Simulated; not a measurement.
# Te4Au2I2, a composed functional: a self-consistent calculation at fixed positions

Program: an electronic-structure code (development build), plane waves with its own PAW datasets. The cell is disordered. It was generated, and needn't be a real material.

## Input

Lengths are in Å, energies in eV and positions fractional. Keys for the starting density, mixing and convergence are left out.

```yaml
crystal:
  lattice:
    - [6.211741, -0.041366, 0.620342]
    - [1.170101, 7.101417, 4.012446]
    - [0.771395, -1.100506, 5.473207]
  atoms:
    - { symbol: Te, position: [0.884125, 0.657036, 0.689892] }
    - { symbol: Te, position: [0.389896, 0.746949, 0.557367] }
    - { symbol: Te, position: [0.767612, 0.261643, 0.966409] }
    - { symbol: Te, position: [0.283048, 0.341915, 0.8001] }
    - { symbol: Au, position: [0.624181, 0.053074, 0.58659] }
    - { symbol: Au, position: [0.048481, 0.25967, 0.402713] }
    - { symbol: I, position: [0.140234, 0.931493, 0.994917] }
    - { symbol: I, position: [0.395735, 0.542721, 0.157894] }
kpoints:
  mp_grid: { grid: [3, 3, 4], shift: [0.5, 0.0, 0.5] }
magnetization:
  spin_polarized: false
scf:
  occupations: { method: fermi_dirac }
  lower_state_search: "off"
hamiltonian:
  pseudopotentials: { kind: paw }
  xc: { exchange: r2scan, correlation: pbe }
basis:
  ecutwfc: 500
```

## Result

- Free energy: -69350.6048 eV per cell, -8668.8256 eV per atom (its zero depends on the PAW datasets)
- Energy extrapolated to zero smearing: -69350.5034 eV per cell
- Valence electrons: 136
- k-points at the start of the run: 18
- Spin: not polarised

Electrons near each atom are the smooth valence density's integral over a sphere (radii in Å: Te 1.40, Au 1.40, I 1.40). The spheres may overlap, only waves up to 11 Å⁻¹ are summed, and the values aren't ionic charges.

| Atom | Electrons |
|---|---|
| Te 1 | 13.88 |
| Te 2 | 13.84 |
| Te 3 | 13.83 |
| Te 4 | 13.88 |
| Au 5 | 17.57 |
| Au 6 | 17.58 |
| I 7 | 15.02 |
| I 8 | 15.01 |

Long-wave Fourier components of the smooth valence density, as its integral over the cell times exp(-iG·r), in electrons:

| h k l | d, Å | Re | Im |
|---|---|---|---|
| 0 1 0 | 7.741 | -2.55 | -12.6 |
| 1 0 0 | 6.027 | 0.27 | -12.8 |
| 0 0 1 | 5.237 | -5.49 | 19.6 |
| 0 1 1 | 5.087 | -12.1 | -0.29 |
| 1 1 0 | 5.053 | 11.9 | -1.08 |
| 1 1 1 | 4.506 | 16.3 | -19.1 |
| 1 -1 0 | 4.506 | -5.34 | 21.2 |
| 1 0 1 | 4.381 | -4.46 | -9.25 |
| 0 2 0 | 3.871 | -15.8 | -2.91 |
| 0 1 -1 | 3.845 | -1.68 | -11.1 |
| 0 2 1 | 3.671 | 14.6 | 11.1 |
| 1 0 -1 | 3.631 | 14.6 | -4.98 |
| 1 2 1 | 3.541 | 10.6 | 2.19 |
| 1 -1 -1 | 3.469 | -2.75 | -16.3 |

This state isn't known to be the ground state.
